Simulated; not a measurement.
# Cr2F8Sr2, PBE: a self-consistent calculation at fixed positions

Program: an electronic-structure code (development build), plane waves with its own PAW datasets. The cell is disordered. It was generated, and needn't be a real material.

## Input

Lengths are in Å, energies in eV and positions fractional. Keys for the starting density, mixing and convergence are left out.

```yaml
crystal:
  lattice:
    - [5.727965, -0.173579, -0.36646]
    - [0.211485, 5.704434, -1.719622]
    - [1.837673, 0.731681, 5.516879]
  atoms:
    - { symbol: Cr, position: [0.459293, 0.52847, 0.702131] }
    - { symbol: Cr, position: [0.085834, 0.253742, 0.940155] }
    - { symbol: F, position: [0.115982, 0.445086, 0.313235] }
    - { symbol: F, position: [0.262368, 0.629649, 0.112194] }
    - { symbol: F, position: [0.970212, 0.625498, 0.896636] }
    - { symbol: F, position: [0.70596, 0.431466, 0.965235] }
    - { symbol: F, position: [0.837916, 0.601034, 0.468739] }
    - { symbol: F, position: [0.153039, 0.665202, 0.543148] }
    - { symbol: F, position: [0.371242, 0.203047, 0.484607] }
    - { symbol: F, position: [0.427887, 0.491307, 0.298502] }
    - { symbol: Sr, position: [0.939965, 0.045652, 0.44625] }
    - { symbol: Sr, position: [0.554864, 0.985869, 0.033737] }
kpoints:
  mp_grid: { grid: [3, 3, 3], shift: [0.0, 0.5, 0.5] }
magnetization:
  spin_polarized: false
scf:
  occupations: { method: fermi_dirac }
  lower_state_search: "off"
hamiltonian:
  pseudopotentials: { kind: paw }
  xc: pbe
basis:
  ecutwfc: 420
```

## Result

- Free energy: -20294.3257 eV per cell, -1691.1938 eV per atom (its zero depends on the PAW datasets)
- Energy extrapolated to zero smearing: -20293.9894 eV per cell
- Valence electrons: 104
- k-points at the start of the run: 14
- Spin: not polarised

Electrons near each atom are the smooth valence density's integral over a sphere (radii in Å: Cr 1.40, F 0.96, Sr 1.40). The spheres may overlap, only waves up to 11 Å⁻¹ are summed, and the values aren't ionic charges.

| Atom | Electrons |
|---|---|
| Cr 1 | 12.59 |
| Cr 2 | 12.72 |
| F 3 | 6.62 |
| F 4 | 6.63 |
| F 5 | 6.59 |
| F 6 | 6.59 |
| F 7 | 6.61 |
| F 8 | 6.61 |
| F 9 | 6.64 |
| F 10 | 6.59 |
| Sr 11 | 7.95 |
| Sr 12 | 7.95 |

Long-wave Fourier components of the smooth valence density, as its integral over the cell times exp(-iG·r), in electrons:

| h k l | d, Å | Re | Im |
|---|---|---|---|
| 0 1 0 | 5.891 | -32.3 | -4.03 |
| 0 0 1 | 5.610 | 0.94 | 0.64 |
| 1 0 0 | 5.551 | 4.53 | -14.9 |
| 1 0 1 | 4.572 | -3.54 | 2.11 |
| 0 1 -1 | 4.411 | 2.58 | -2.46 |
| 1 1 0 | 4.172 | 0.07 | 7.68 |
| 1 -1 0 | 3.919 | 6.12 | 8.93 |
| 0 1 1 | 3.785 | 0.20 | -9.20 |
| 1 -1 1 | 3.745 | -5.47 | 14.9 |
| 1 0 -1 | 3.522 | 6.08 | 5.52 |
| 1 1 1 | 3.491 | 1.08 | -9.20 |
| 1 1 -1 | 3.221 | -12.0 | -16.8 |
| 0 2 0 | 2.945 | 14.3 | -20.1 |
| 1 -1 -1 | 2.858 | -15.7 | 2.47 |

This state isn't known to be the ground state.
